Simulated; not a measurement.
# Se6Sb2Tl2, r2SCAN: a self-consistent calculation at fixed positions

Program: an electronic-structure code (development build), plane waves with its own PAW datasets. The cell is a known structure type with other elements put in, at an estimated volume. It was generated, and needn't be a real material.

## Input

Lengths are in Å, energies in eV and positions fractional. Keys for the starting density, mixing and convergence are left out.

```yaml
crystal:
  lattice:
    - [0.0, 7.298977, 0.0]
    - [4.200195, -3.649488, 4.775789]
    - [4.200195, 3.649488, -4.775789]
  atoms:
    - { symbol: Se, position: [0.5, 0.3051, 0.3051] }
    - { symbol: Se, position: [0.5, 0.6949, 0.6949] }
    - { symbol: Sb, position: [0.3372, 0.3372, 0.6628] }
    - { symbol: Sb, position: [0.6628, 0.6628, 0.3372] }
    - { symbol: Tl, position: [0.0, 0.7351, 0.7351] }
    - { symbol: Tl, position: [0.0, 0.2649, 0.2649] }
    - { symbol: Se, position: [0.4647, 0.222, 0.778] }
    - { symbol: Se, position: [0.9793, 0.222, 0.778] }
    - { symbol: Se, position: [0.5353, 0.778, 0.222] }
    - { symbol: Se, position: [0.0207, 0.778, 0.222] }
kpoints:
  mp_grid: { grid: [3, 3, 3], shift: [0.0, 0.5, 0.5] }
magnetization:
  spin_polarized: false
scf:
  occupations: { method: fermi_dirac, width: 0.118 }
  lower_state_search: "off"
hamiltonian:
  pseudopotentials: { kind: paw }
  xc: r2scan
basis:
  ecutwfc: 500
```

## Result

- Free energy: -68777.2322 eV per cell, -6877.7232 eV per atom (its zero depends on the PAW datasets)
- Energy extrapolated to zero smearing: -68777.2321 eV per cell
- Valence electrons: 152
- k-points at the start of the run: 8
- Spin: not polarised

Electrons near each atom are the smooth valence density's integral over a sphere (radii in Å: Se 1.40, Sb 1.40, Tl 1.40). The spheres may overlap, only waves up to 11 Å⁻¹ are summed, and the values aren't ionic charges.

| Atom | Electrons |
|---|---|
| Se 1 | 15.55 |
| Se 2 | 15.55 |
| Sb 3 | 14.35 |
| Sb 4 | 14.35 |
| Tl 5 | 11.10 |
| Tl 6 | 11.10 |
| Se 7 | 15.45 |
| Se 8 | 15.45 |
| Se 9 | 15.45 |
| Se 10 | 15.45 |

Long-wave Fourier components of the smooth valence density, as its integral over the cell times exp(-iG·r), in electrons:

| h k l | d, Å | Re | Im |
|---|---|---|---|
| 0 0 1 | 6.308 | -15.1 | 0.00 |
| 0 1 0 | 6.308 | -15.1 | 0.00 |
| 1 0 0 | 5.800 | -19.8 | 0.00 |
| 1 -1 1 | 5.800 | -19.8 | 0.00 |
| 1 -1 0 | 5.510 | 34.9 | 0.00 |
| 1 0 1 | 5.510 | 34.9 | 0.00 |
| 0 1 -1 | 4.776 | -15.2 | 0.00 |
| 0 1 1 | 4.200 | 36.2 | 0.00 |
| 2 -1 1 | 3.650 | 11.9 | 0.00 |
| 1 0 -1 | 3.609 | -4.56 | 0.00 |
| 1 1 0 | 3.609 | -4.56 | 0.00 |
| 1 -2 1 | 3.609 | -4.56 | 0.00 |
| 1 -1 2 | 3.609 | -4.56 | 0.00 |
| 1 -1 -1 | 3.402 | -6.86 | 0.00 |

This state isn't known to be the ground state.
